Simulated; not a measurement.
# SmPd2Ga2, PBE: a self-consistent calculation at fixed positions

Program: an electronic-structure code (development build), plane waves with its own PAW datasets. The cell is strained, with displaced atoms. It was generated, and needn't be a real material.

## Input

Lengths are in Å, energies in eV and positions fractional. Keys for the starting density, mixing and convergence are left out.

```yaml
crystal:
  lattice:
    - [0.029284, 4.209094, 0.012069]
    - [4.124459, 0.029284, -0.014048]
    - [2.094217, 2.104287, -4.974278]
  atoms:
    - { symbol: Sm, position: [0.979812, 0.036477, 0.009554] }
    - { symbol: Pd, position: [0.782117, 0.227198, 0.473822] }
    - { symbol: Pd, position: [0.21731, 0.733509, 0.521628] }
    - { symbol: Ga, position: [0.455582, 0.39078, 0.207668] }
    - { symbol: Ga, position: [0.65456, 0.602848, 0.780396] }
kpoints:
  mp_grid: { grid: [5, 5, 4], shift: [0.5, 0.5, 0.5] }
magnetization:
  spin_polarized: false
scf:
  occupations: { method: fermi_dirac }
  lower_state_search: "off"
hamiltonian:
  pseudopotentials: { kind: paw }
  xc: pbe
basis:
  ecutwfc: 420
```

## Result

- Free energy: -29753.8531 eV per cell, -5950.7706 eV per atom (its zero depends on the PAW datasets)
- Energy extrapolated to zero smearing: -29753.4386 eV per cell
- Valence electrons: 78
- k-points at the start of the run: 50
- Spin: not polarised

Electrons near each atom are the smooth valence density's integral over a sphere (radii in Å: Sm 1.40, Pd 1.40, Ga 1.40). The spheres may overlap, only waves up to 11 Å⁻¹ are summed, and the values aren't ionic charges.

| Atom | Electrons |
|---|---|
| Sm 1 | 13.77 |
| Pd 2 | 17.50 |
| Pd 3 | 17.51 |
| Ga 4 | 12.68 |
| Ga 5 | 12.77 |

Long-wave Fourier components of the smooth valence density, as its integral over the cell times exp(-iG·r), in electrons:

| h k l | d, Å | Re | Im |
|---|---|---|---|
| 0 0 1 | 4.973 | -12.7 | -0.99 |
| 1 0 0 | 3.884 | 0.52 | 7.08 |
| 1 0 1 | 3.868 | -5.55 | 5.45 |
| 0 1 1 | 3.819 | -10.4 | -4.61 |
| 0 1 0 | 3.800 | -5.24 | -2.69 |
| 1 1 1 | 2.967 | 2.87 | -9.77 |
| 1 -1 0 | 2.925 | 2.46 | -0.82 |
| 1 0 -1 | 2.612 | 6.09 | -0.91 |
| 1 0 2 | 2.597 | 12.9 | -2.09 |
| 0 1 2 | 2.593 | 20.4 | -0.90 |
| 0 1 -1 | 2.575 | 16.8 | -1.10 |
| 1 1 2 | 2.549 | 29.5 | 0.78 |
| 1 1 0 | 2.547 | 31.0 | 0.30 |
| 1 -1 -1 | 2.531 | 28.9 | -1.33 |

This state isn't known to be the ground state.
